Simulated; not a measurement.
# ReO6YSr2, a composed functional: a self-consistent calculation at fixed positions

Program: an electronic-structure code (development build), plane waves with its own PAW datasets. The cell matches entry 1534232 of the Crystallography Open Database, at 1.002 times its volume per atom.

## Input

Lengths are in Å, energies in eV and positions fractional. Keys for the starting density, mixing and convergence are left out.

```yaml
crystal:
  lattice:
    - [0.0, 4.101874, 4.101874]
    - [4.101874, 0.0, 4.101874]
    - [4.101874, 4.101874, 0.0]
  atoms:
    - { symbol: Re, position: [0.0, 0.0, 0.0] }
    - { symbol: O, position: [0.75, 0.25, 0.25] }
    - { symbol: O, position: [0.25, 0.75, 0.25] }
    - { symbol: O, position: [0.25, 0.75, 0.75] }
    - { symbol: O, position: [0.75, 0.25, 0.75] }
    - { symbol: O, position: [0.25, 0.25, 0.75] }
    - { symbol: O, position: [0.75, 0.75, 0.25] }
    - { symbol: "Y", position: [0.5, 0.5, 0.5] }
    - { symbol: Sr, position: [0.25, 0.25, 0.25] }
    - { symbol: Sr, position: [0.75, 0.75, 0.75] }
kpoints:
  mp_grid: { grid: [4, 4, 4], shift: [0.0, 0.0, 0.0] }
magnetization:
  spin_polarized: false
scf:
  occupations: { method: fermi_dirac }
  lower_state_search: "off"
hamiltonian:
  pseudopotentials: { kind: paw }
  xc: { exchange: rpw86, correlation: pbe }
basis:
  ecutwfc: 420
```

## Result

- Free energy: -25442.2715 eV per cell, -2544.2272 eV per atom (its zero depends on the PAW datasets)
- Energy extrapolated to zero smearing: -25442.1817 eV per cell
- Valence electrons: 82
- k-points at the start of the run: 8
- Spin: not polarised

Electrons near each atom are the smooth valence density's integral over a sphere (radii in Å: Re 1.40, O 0.95, Y 1.40, Sr 1.40). The spheres may overlap, only waves up to 11 Å⁻¹ are summed, and the values aren't ionic charges.

| Atom | Electrons |
|---|---|
| Re 1 | 13.79 |
| O 2 | 5.73 |
| O 3 | 5.73 |
| O 4 | 5.73 |
| O 5 | 5.73 |
| O 6 | 5.73 |
| O 7 | 5.73 |
| Y 8 | 9.94 |
| Sr 9 | 7.98 |
| Sr 10 | 7.98 |

Long-wave Fourier components of the smooth valence density, as its integral over the cell times exp(-iG·r), in electrons:

| h k l | d, Å | Re | Im |
|---|---|---|---|
| 0 0 1 | 4.736 | 3.39 | 0.00 |
| 0 1 0 | 4.736 | 3.39 | 0.00 |
| 1 0 0 | 4.736 | 3.39 | 0.00 |
| 1 1 1 | 4.736 | 3.39 | 0.00 |
| 0 1 1 | 4.102 | 15.6 | 0.00 |
| 1 0 1 | 4.102 | 15.6 | 0.00 |
| 1 1 0 | 4.102 | 15.6 | 0.00 |
| 0 1 -1 | 2.901 | 12.9 | 0.00 |
| 1 0 -1 | 2.901 | 12.9 | 0.00 |
| 1 1 2 | 2.901 | 12.9 | 0.00 |
| 1 -1 0 | 2.901 | 12.9 | 0.00 |
| 1 2 1 | 2.901 | 12.9 | 0.00 |
| 2 1 1 | 2.901 | 12.9 | 0.00 |
| 0 1 2 | 2.474 | 2.20 | 0.00 |

This state isn't known to be the ground state.
